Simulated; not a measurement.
# Co2O2Br2, HSE06: a self-consistent calculation at fixed positions

Program: an electronic-structure code (development build), plane waves with its own PAW datasets. The cell is a known structure type with other elements put in, at an estimated volume. It was generated, and needn't be a real material.

## Input

Lengths are in Å, energies in eV and positions fractional. Keys for the starting density, mixing and convergence are left out.

```yaml
crystal:
  lattice:
    - [3.713014, 0.0, 0.0]
    - [0.0, 3.418875, 0.0]
    - [0.0, 0.0, 8.362371]
  atoms:
    - { symbol: Co, position: [0.25, 0.75, 0.1108], spin: 3.0 }
    - { symbol: Co, position: [0.75, 0.25, 0.8892], spin: -3.0 }
    - { symbol: O, position: [0.25, 0.25, 0.945], spin: 0.0 }
    - { symbol: O, position: [0.75, 0.75, 0.055], spin: 0.0 }
    - { symbol: Br, position: [0.25, 0.25, 0.328], spin: 0.0 }
    - { symbol: Br, position: [0.75, 0.75, 0.672], spin: 0.0 }
kpoints:
  mp_grid: { grid: [5, 5, 2], shift: [0, 0, 0] }
magnetization:
  spin_polarized: true
scf:
  occupations: { method: fermi_dirac }
hamiltonian:
  pseudopotentials: { kind: paw }
  xc: hse06
basis:
  ecutwfc: 420
```

## Result

- Free energy: -16952.9283 eV per cell, -2825.4881 eV per atom (its zero depends on the PAW datasets)
- Energy extrapolated to zero smearing: -16952.9281 eV per cell
- Valence electrons: 60
- k-points at the start of the run: 18
- Spin: collinear
- Total spin moment of the cell: about 0.0 μB

Electrons near each atom are the smooth valence density's integral over a sphere (radii in Å: Co 1.39, O 0.95, Br 1.40). The spheres may overlap, only waves up to 11 Å⁻¹ are summed, and the values aren't ionic charges. The spin moments are the program's own, from other spheres that don't overlap.

| Atom | Electrons | Spin moment, μB |
|---|---|---|
| Co 1 | 16.52 | 2.97 |
| Co 2 | 16.52 | -2.97 |
| O 3 | 5.73 | -0.17 |
| O 4 | 5.73 | 0.17 |
| Br 5 | 6.10 | 0.23 |
| Br 6 | 6.10 | -0.23 |

Long-wave Fourier components of the smooth valence density, as its integral over the cell times exp(-iG·r), in electrons:

| h k l | d, Å | Re | Im |
|---|---|---|---|
| 0 0 1 | 8.362 | 29.7 | 0.00 |
| 0 0 2 | 4.181 | 7.93 | 0.00 |
| 1 0 1 | 3.393 | -19.5 | 0.00 |
| 1 0 -1 | 3.393 | 19.5 | 0.00 |
| 0 1 1 | 3.165 | 13.7 | 0.00 |
| 0 1 -1 | 3.165 | -13.7 | 0.00 |
| 0 0 3 | 2.788 | -2.48 | 0.00 |
| 1 0 2 | 2.776 | -13.9 | 0.00 |
| 1 0 -2 | 2.776 | 13.9 | 0.00 |
| 0 1 2 | 2.647 | 31.3 | 0.00 |
| 0 1 -2 | 2.647 | -31.3 | 0.00 |
| 1 1 0 | 2.515 | 10.7 | 0.00 |
| 1 -1 0 | 2.515 | -10.7 | 0.00 |
| 1 1 1 | 2.409 | 11.1 | 0.00 |

This state isn't known to be the ground state. A hybrid can settle in a wrong state on a partly filled d or f shell, so these values are doubtful.
